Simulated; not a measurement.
# KCrF6Cs2, r2SCANh: a self-consistent calculation at fixed positions

Program: an electronic-structure code (development build), plane waves with its own PAW datasets. The cell is strained, with displaced atoms. It was generated, and needn't be a real material.

## Input

Lengths are in Å, energies in eV and positions fractional. Keys for the starting density, mixing and convergence are left out.

```yaml
crystal:
  lattice:
    - [0.015093, 4.233135, 4.139553]
    - [4.521676, -0.107779, 4.262425]
    - [4.545281, 4.379612, -0.131384]
  atoms:
    - { symbol: K, position: [0.502067, 0.474769, 0.4665] }
    - { symbol: Cr, position: [0.01289, 0.955125, 0.979056] }
    - { symbol: F, position: [0.78768, 0.206216, 0.166653] }
    - { symbol: F, position: [0.257447, 0.764399, 0.218963] }
    - { symbol: F, position: [0.208034, 0.789309, 0.766273] }
    - { symbol: F, position: [0.784567, 0.217098, 0.778392] }
    - { symbol: F, position: [0.234314, 0.215698, 0.789181] }
    - { symbol: F, position: [0.764179, 0.788722, 0.209305] }
    - { symbol: Cs, position: [0.226061, 0.253091, 0.243059] }
    - { symbol: Cs, position: [0.768263, 0.719433, 0.726433] }
kpoints:
  mp_grid: { grid: [2, 2, 2], shift: [0, 0, 0] }
magnetization:
  spin_polarized: false
scf:
  occupations: { method: gaussian, width: 0.1349 }
hamiltonian:
  pseudopotentials: { kind: paw }
  xc: r2scanh
basis:
  ecutwfc: 500
```

## Result

The hybrid ran on the mesh above. Its free energy and density were then corrected to a 4×4×4 mesh, by adding the change that an r2SCAN run showed between the two meshes.

- Free energy: -21163.1624 eV per cell, -2116.3162 eV per atom (its zero depends on the PAW datasets)
- Valence electrons: 83
- k-points at the start of the run: 8
- Spin: not polarised

Electrons near each atom are the smooth valence density's integral over a sphere (radii in Å: K 1.40, Cr 1.40, F 0.96, Cs 1.40). The spheres may overlap, only waves up to 11 Å⁻¹ are summed, and the values aren't ionic charges.

| Atom | Electrons |
|---|---|
| K 1 | 8.04 |
| Cr 2 | 14.59 |
| F 3 | 6.76 |
| F 4 | 6.76 |
| F 5 | 6.81 |
| F 6 | 6.77 |
| F 7 | 6.75 |
| F 8 | 6.80 |
| Cs 9 | 6.70 |
| Cs 10 | 6.71 |

Long-wave Fourier components of the smooth valence density, as its integral over the cell times exp(-iG·r), in electrons:

| h k l | d, Å | Re | Im |
|---|---|---|---|
| 0 0 1 | 5.177 | 13.7 | 0.83 |
| 0 1 0 | 5.141 | 11.3 | 1.98 |
| 1 1 1 | 4.965 | 11.2 | 2.09 |
| 1 0 0 | 4.943 | 11.6 | -0.88 |
| 0 1 1 | 4.526 | 21.4 | 3.34 |
| 1 0 1 | 4.354 | 19.9 | 5.11 |
| 1 1 0 | 4.261 | 20.4 | 1.60 |
| 1 1 2 | 3.151 | 11.4 | 5.63 |
| 0 1 -1 | 3.139 | 11.4 | -1.50 |
| 1 -1 0 | 3.124 | 10.8 | -2.35 |
| 1 0 -1 | 3.105 | 11.8 | -3.35 |
| 1 2 1 | 3.100 | 9.70 | 7.51 |
| 2 1 1 | 2.960 | 8.31 | 10.0 |
| 0 1 2 | 2.727 | 2.36 | -0.91 |

This state isn't known to be the ground state.
